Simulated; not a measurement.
# Li2Y2Nd2, r2SCAN +U: a self-consistent calculation at fixed positions

Program: an electronic-structure code (development build), plane waves with its own PAW datasets. The cell is a known structure type with other elements put in, at an estimated volume. It was generated, and needn't be a real material.

## Input

Lengths are in Å, energies in eV and positions fractional. Keys for the starting density, mixing and convergence are left out.

```yaml
crystal:
  lattice:
    - [2.7236518, 8.17095639, -5.73364858]
    - [5.44730459, 0.0, 0.0]
    - [-2.7236518, 2.7236528, 5.73364858]
  atoms:
    - { symbol: Li, position: [0.0, 0.0, 0.0] }
    - { symbol: Li, position: [0.5, 0.0, 0.5] }
    - { symbol: "Y", position: [0.375, 0.75, 0.875] }
    - { symbol: "Y", position: [0.875, 0.75, 0.375] }
    - { symbol: Nd, position: [0.25, 0.5, 0.25], spin: 3.0 }
    - { symbol: Nd, position: [0.75, 0.5, 0.75], spin: -3.0 }
kpoints:
  mp_grid: { grid: [2, 4, 3], shift: [0.0, 0.5, 0.0] }
magnetization:
  spin_polarized: true
scf:
  occupations: { method: fermi_dirac }
hamiltonian:
  pseudopotentials: { kind: paw }
  xc: r2scan
  hubbard:
    projectors: all-electron-ortho-atomic
    sites: [{ species: Nd, l: f, u_eff: 5.77 }]
basis:
  ecutwfc: 500
```

## Result

- Free energy: -22814.1810 eV per cell, -3802.3635 eV per atom (its zero depends on the PAW datasets)
- Energy extrapolated to zero smearing: -22814.0506 eV per cell
- Valence electrons: 56
- k-points at the start of the run: 12
- Spin: collinear
- Total spin moment of the cell: about 0.1 μB

Electrons near each atom are the smooth valence density's integral over a sphere (radii in Å: Li 1.40, Y 1.40, Nd 1.40). The spheres may overlap, only waves up to 11 Å⁻¹ are summed, and the values aren't ionic charges. The spin moments are the program's own, from other spheres that don't overlap.

| Atom | Electrons | Spin moment, μB |
|---|---|---|
| Li 1 | 2.32 | -0.01 |
| Li 2 | 2.33 | 0.10 |
| Y 3 | 8.65 | 0.71 |
| Y 4 | 8.63 | -0.69 |
| Nd 5 | 11.61 | 4.26 |
| Nd 6 | 11.61 | -4.25 |

Long-wave Fourier components of the smooth valence density, as its integral over the cell times exp(-iG·r), in electrons:

| h k l | d, Å | Re | Im |
|---|---|---|---|
| 0 0 1 | 6.258 | 0.03 | -0.01 |
| 1 0 -1 | 5.734 | 9.83 | -0.03 |
| 1 0 1 | 4.920 | -15.6 | -15.5 |
| 1 1 -1 | 4.920 | -15.6 | -15.4 |
| 0 1 0 | 4.920 | -15.6 | 15.4 |
| 2 0 0 | 4.920 | -15.6 | 15.5 |
| 0 1 -1 | 4.766 | -0.02 | 0.00 |
| 1 1 0 | 4.766 | -0.02 | 0.01 |
| 2 0 -1 | 4.228 | -0.10 | 0.05 |
| 1 -1 0 | 4.109 | -0.01 | 0.02 |
| 2 1 -1 | 4.109 | -0.01 | 0.02 |
| 1 -1 1 | 3.852 | 8.03 | -0.02 |
| 2 1 0 | 3.852 | 8.02 | -0.01 |
| 2 0 1 | 3.587 | -0.06 | 0.06 |

This state isn't known to be the ground state. An open f shell has many self-consistent states, and a run often ends in a higher one.
